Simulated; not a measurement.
# BPd3Lu, PBEsol: a self-consistent calculation at fixed positions

Program: an electronic-structure code (development build), plane waves with its own PAW datasets. The cell is a known structure type with other elements put in, at an estimated volume. It was generated, and needn't be a real material.

## Input

Lengths are in Å, energies in eV and positions fractional. Keys for the starting density, mixing and convergence are left out.

```yaml
crystal:
  lattice:
    - [4.074732, 0.0, 0.0]
    - [0.0, 4.074732, 0.0]
    - [0.0, 0.0, 4.074732]
  atoms:
    - { symbol: B, position: [0.5, 0.5, 0.5] }
    - { symbol: Pd, position: [0.0, 0.5, 0.5], spin: 1, spin_axis: [-0.54562, 0.31314, 0.77733] }
    - { symbol: Pd, position: [0.5, 0.0, 0.5], spin: 1, spin_axis: [0.29592, 0.6142, 0.73157] }
    - { symbol: Pd, position: [0.5, 0.5, 0.0], spin: 1, spin_axis: [-0.07866, 0.84957, 0.52158] }
    - { symbol: Lu, position: [0.0, 0.0, 0.0] }
kpoints:
  mp_grid: { grid: [5, 5, 5], shift: [0.0, 0.0, 0.0] }
magnetization:
  noncollinear: true
  spin_orbit: false
scf:
  occupations: { method: fermi_dirac }
hamiltonian:
  pseudopotentials: { kind: paw }
  xc: pbesol
basis:
  ecutwfc: 420
```

## Result

- Free energy: -35486.7761 eV per cell, -7097.3552 eV per atom (its zero depends on the PAW datasets)
- Energy extrapolated to zero smearing: -35486.7281 eV per cell
- Valence electrons: 82
- k-points at the start of the run: 27
- Spin: spinor wavefunctions, with every site's spin moment under 0.01 μB

Electrons near each atom are the smooth valence density's integral over a sphere (radii in Å: B 1.15, Pd 1.40, Lu 1.40). The spheres may overlap, only waves up to 11 Å⁻¹ are summed, and the values aren't ionic charges.

| Atom | Electrons |
|---|---|
| B 1 | 3.63 |
| Pd 2 | 17.79 |
| Pd 3 | 17.79 |
| Pd 4 | 17.79 |
| Lu 5 | 23.05 |

Long-wave Fourier components of the smooth valence density, as its integral over the cell times exp(-iG·r), in electrons:

| h k l | d, Å | Re | Im |
|---|---|---|---|
| 0 0 1 | 4.075 | 3.90 | 0.00 |
| 0 1 0 | 4.075 | 3.90 | 0.00 |
| 1 0 0 | 4.075 | 3.90 | 0.00 |
| 0 1 1 | 2.881 | 6.75 | 0.00 |
| 0 1 -1 | 2.881 | 6.75 | 0.00 |
| 1 0 1 | 2.881 | 6.75 | 0.00 |
| 1 0 -1 | 2.881 | 6.75 | 0.00 |
| 1 1 0 | 2.881 | 6.75 | 0.00 |
| 1 -1 0 | 2.881 | 6.75 | 0.00 |
| 1 1 1 | 2.353 | 41.1 | 0.00 |
| 1 1 -1 | 2.353 | 41.1 | 0.00 |
| 1 -1 1 | 2.353 | 41.1 | 0.00 |
| 1 -1 -1 | 2.353 | 41.1 | 0.00 |
| 0 0 2 | 2.037 | 36.0 | 0.00 |

This state isn't known to be the ground state.
